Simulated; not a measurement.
# Pt4Sr, PBE: a self-consistent calculation at fixed positions

Program: an electronic-structure code (development build), plane waves with its own PAW datasets. The cell is a crystal's, with a point defect. It was generated, and needn't be a real material.

## Input

Lengths are in Å, energies in eV and positions fractional. Keys for the starting density, mixing and convergence are left out.

```yaml
crystal:
  lattice:
    - [5.408689, -0.001416, -0.002645]
    - [-2.70557, 4.684948, -0.001608]
    - [-0.002139, -0.002736, 4.370598]
  atoms:
    - { symbol: Pt, position: [0.47234, 0.462741, 0.599307] }
    - { symbol: Pt, position: [0.982514, 0.603665, 0.486771] }
    - { symbol: Pt, position: [0.303035, 0.667806, 0.007022] }
    - { symbol: Pt, position: [0.648426, 0.372404, 0.084659] }
    - { symbol: Sr, position: [0.05604, 0.022611, 0.064767] }
kpoints:
  mp_grid: { grid: [4, 4, 4], shift: [0.0, 0.0, 0.5] }
magnetization:
  spin_polarized: false
scf:
  occupations: { method: fermi_dirac }
  lower_state_search: "off"
hamiltonian:
  pseudopotentials: { kind: paw }
  xc: pbe
basis:
  ecutwfc: 420
```

## Result

- Free energy: -53635.6797 eV per cell, -10727.1359 eV per atom (its zero depends on the PAW datasets)
- Energy extrapolated to zero smearing: -53635.5995 eV per cell
- Valence electrons: 82
- k-points at the start of the run: 32
- Spin: not polarised

Electrons near each atom are the smooth valence density's integral over a sphere (radii in Å: Pt 1.40, Sr 1.40). The spheres may overlap, only waves up to 11 Å⁻¹ are summed, and the values aren't ionic charges.

| Atom | Electrons |
|---|---|
| Pt 1 | 17.14 |
| Pt 2 | 17.15 |
| Pt 3 | 16.98 |
| Pt 4 | 17.19 |
| Sr 5 | 8.24 |

Long-wave Fourier components of the smooth valence density, as its integral over the cell times exp(-iG·r), in electrons:

| h k l | d, Å | Re | Im |
|---|---|---|---|
| 1 -1 0 | 4.685 | -1.23 | -15.7 |
| 0 1 0 | 4.684 | -35.8 | 6.65 |
| 1 0 0 | 4.683 | -6.77 | -5.42 |
| 0 0 1 | 4.371 | 6.84 | -3.34 |
| 0 1 -1 | 3.198 | 11.9 | 0.86 |
| 1 0 -1 | 3.198 | -12.2 | 1.63 |
| 1 -1 -1 | 3.196 | 0.42 | -0.35 |
| 1 -1 1 | 3.196 | -11.7 | 13.1 |
| 0 1 1 | 3.194 | 8.14 | -5.93 |
| 1 0 1 | 3.193 | -2.72 | -9.98 |
| 1 -2 0 | 2.705 | 13.6 | 19.6 |
| 2 -1 0 | 2.704 | 5.16 | -2.58 |
| 1 1 0 | 2.704 | 23.1 | 7.51 |
| 2 -2 0 | 2.343 | 2.65 | 0.18 |

This state isn't known to be the ground state.
